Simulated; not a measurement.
# Ba2Er4Ni2O10, r2SCAN: a self-consistent calculation at fixed positions

Program: an electronic-structure code (development build), plane waves with its own PAW datasets. The cell is a known structure type with other elements put in, then strained and with its atoms displaced. It was generated, and needn't be a real material.

## Input

Lengths are in Å, energies in eV and positions fractional. Keys for the starting density, mixing and convergence are left out.

```yaml
crystal:
  lattice:
    - [1.90162, 3.034715, 5.855622]
    - [3.748316, -5.905461, -0.064882]
    - [1.945375, 2.934605, -5.819351]
  atoms:
    - { symbol: Ba, position: [0.005609, 0.010866, 0.003089] }
    - { symbol: Ba, position: [0.508881, 0.511872, 0.500274] }
    - { symbol: Er, position: [0.958491, 0.243823, 0.544945], spin: 3.0 }
    - { symbol: Er, position: [0.444454, 0.741358, 0.037835], spin: -3.0 }
    - { symbol: Er, position: [0.533927, 0.262432, 0.948278], spin: 3.0 }
    - { symbol: Er, position: [0.05607, 0.758882, 0.461869], spin: -3.0 }
    - { symbol: Ni, position: [0.521507, 0.006318, 0.510635], spin: -2.0 }
    - { symbol: Ni, position: [0.00502, 0.497245, 0.00995], spin: 2.0 }
    - { symbol: O, position: [0.754863, 0.251371, 0.755502] }
    - { symbol: O, position: [0.239019, 0.743451, 0.227641] }
    - { symbol: O, position: [0.232005, 0.127904, 0.53582] }
    - { symbol: O, position: [0.721289, 0.613259, 0.037035] }
    - { symbol: O, position: [0.984536, 0.368662, 0.27838] }
    - { symbol: O, position: [0.480665, 0.872847, 0.763858] }
    - { symbol: O, position: [0.275574, 0.396984, 0.969026] }
    - { symbol: O, position: [0.772781, 0.880584, 0.474708] }
    - { symbol: O, position: [0.555414, 0.143872, 0.243573] }
    - { symbol: O, position: [0.027748, 0.61407, 0.731928] }
kpoints:
  mp_grid: { grid: [3, 3, 3], shift: [0.0, 0.5, 0.0] }
magnetization:
  spin_polarized: true
scf:
  occupations: { method: fermi_dirac }
hamiltonian:
  pseudopotentials: { kind: paw }
  xc: r2scan
basis:
  ecutwfc: 500
```

## Result

- Free energy: -77730.8052 eV per cell, -4318.3781 eV per atom (its zero depends on the PAW datasets)
- Energy extrapolated to zero smearing: -77730.8039 eV per cell
- Valence electrons: 204
- k-points at the start of the run: 14
- Spin: collinear

Electrons near each atom are the smooth valence density's integral over a sphere (radii in Å: Ba 1.40, Er 1.40, Ni 1.38, O 0.95). The spheres may overlap, only waves up to 11 Å⁻¹ are summed, and the values aren't ionic charges. The spin moments are the program's own, from other spheres that don't overlap.

| Atom | Electrons | Spin moment, μB |
|---|---|---|
| Ba 1 | 7.32 | 0.00 |
| Ba 2 | 7.33 | 0.00 |
| Er 3 | 19.92 | 2.95 |
| Er 4 | 19.88 | -2.95 |
| Er 5 | 19.88 | 2.95 |
| Er 6 | 19.78 | -2.95 |
| Ni 7 | 17.63 | -1.53 |
| Ni 8 | 17.95 | 1.50 |
| O 9 | 5.80 | -0.01 |
| O 10 | 5.80 | -0.01 |
| O 11 | 5.68 | -0.05 |
| O 12 | 5.67 | 0.06 |
| O 13 | 5.66 | 0.07 |
| O 14 | 5.65 | -0.07 |
| O 15 | 5.71 | 0.07 |
| O 16 | 5.68 | -0.07 |
| O 17 | 5.65 | -0.06 |
| O 18 | 5.66 | 0.06 |

Long-wave Fourier components of the smooth valence density, as its integral over the cell times exp(-iG·r), in electrons:

| h k l | d, Å | Re | Im |
|---|---|---|---|
| 0 1 0 | 6.349 | -2.49 | -1.70 |
| 1 0 -1 | 5.837 | -20.3 | -1.36 |
| 1 0 0 | 5.650 | 0.27 | -1.46 |
| 0 0 1 | 5.637 | -0.24 | 2.55 |
| 1 -1 0 | 5.328 | -48.4 | 4.26 |
| 0 1 -1 | 5.255 | -55.5 | -0.94 |
| 1 -1 -1 | 4.331 | 0.46 | -1.09 |
| 1 1 -1 | 4.264 | 1.76 | 0.61 |
| 0 1 1 | 3.619 | -21.4 | 3.27 |
| 1 1 0 | 3.603 | -9.68 | 3.05 |
| 1 -1 1 | 3.534 | 0.91 | -0.63 |
| 1 -2 0 | 3.357 | 0.73 | 2.96 |
| 2 0 -1 | 3.336 | 2.55 | 5.19 |
| 1 0 -2 | 3.327 | 1.02 | 0.96 |

This state isn't known to be the ground state. An open f shell has many self-consistent states, and a run often ends in a higher one.
